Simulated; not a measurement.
# K2UF6, r2SCAN: a self-consistent calculation at fixed positions

Program: an electronic-structure code (development build), plane waves with its own PAW datasets. The cell matches entry 2106848 of the Crystallography Open Database, at 1.042 times its volume per atom.

## Input

Lengths are in Å, energies in eV and positions fractional. Keys for the starting density, mixing and convergence are left out.

```yaml
crystal:
  lattice:
    - [3.321525, 5.75305, 0.0]
    - [-3.321525, 5.75305, 0.0]
    - [0.0, 0.0, 3.800635]
  atoms:
    - { symbol: K, position: [0.3333, 0.3334, 0.5] }
    - { symbol: K, position: [0.6667, 0.6666, 0.5] }
    - { symbol: U, position: [0.0, 0.0, 0.0], spin: 2.0 }
    - { symbol: F, position: [0.233, 0.767, 0.5] }
    - { symbol: F, position: [0.767, 0.0, 0.5] }
    - { symbol: F, position: [0.0, 0.233, 0.5] }
    - { symbol: F, position: [0.662, 0.338, 0.0] }
    - { symbol: F, position: [0.338, 0.0, 0.0] }
    - { symbol: F, position: [0.0, 0.662, 0.0] }
kpoints:
  mp_grid: { grid: [3, 3, 5], shift: [0.0, 0.0, 0.0] }
magnetization:
  spin_polarized: true
scf:
  occupations: { method: fermi_dirac, width: 0.016 }
hamiltonian:
  pseudopotentials: { kind: paw }
  xc: r2scan
basis:
  ecutwfc: 500
```

## Result

- Free energy: -22058.0489 eV per cell, -2450.8943 eV per atom (its zero depends on the PAW datasets)
- Energy extrapolated to zero smearing: -22058.0489 eV per cell
- Valence electrons: 74
- k-points at the start of the run: 12
- Spin: collinear
- Total spin moment of the cell: about 2.0 μB

Electrons near each atom are the smooth valence density's integral over a sphere (radii in Å: K 1.40, U 1.40, F 0.96). The spheres may overlap, only waves up to 11 Å⁻¹ are summed, and the values aren't ionic charges. The spin moments are the program's own, from other spheres that don't overlap.

| Atom | Electrons | Spin moment, μB |
|---|---|---|
| K 1 | 7.84 | 0.00 |
| K 2 | 7.84 | 0.00 |
| U 3 | 10.69 | 1.69 |
| F 4 | 6.75 | -0.01 |
| F 5 | 6.75 | -0.01 |
| F 6 | 6.75 | -0.01 |
| F 7 | 6.74 | 0.01 |
| F 8 | 6.74 | 0.01 |
| F 9 | 6.74 | 0.01 |

Long-wave Fourier components of the smooth valence density, as the integral over the cell of the density times exp(-iG·r), in electrons:

| h k l | d, Å | Re | Im |
|---|---|---|---|
| 0 1 0 | 5.753 | 10.6 | 0.00 |
| 1 1 0 | 5.753 | 10.6 | 0.00 |
| 1 0 0 | 5.753 | 10.6 | 0.00 |
| 0 0 1 | 3.801 | -4.77 | 0.00 |
| 1 2 0 | 3.321 | 4.13 | -4.89 |
| 1 -1 0 | 3.321 | 4.13 | -4.89 |
| 2 1 0 | 3.321 | 4.13 | 4.89 |
| 0 1 1 | 3.171 | 4.06 | 0.00 |
| 0 1 -1 | 3.171 | 4.06 | 0.00 |
| 1 0 1 | 3.171 | 4.05 | 0.00 |
| 1 0 -1 | 3.171 | 4.05 | 0.00 |
| 1 1 1 | 3.171 | 4.05 | 0.00 |
| 1 1 -1 | 3.171 | 4.05 | 0.00 |
| 0 2 0 | 2.877 | -4.39 | 0.00 |

This state isn't known to be the ground state. An open f shell has many self-consistent states, and a run often ends in a higher one.
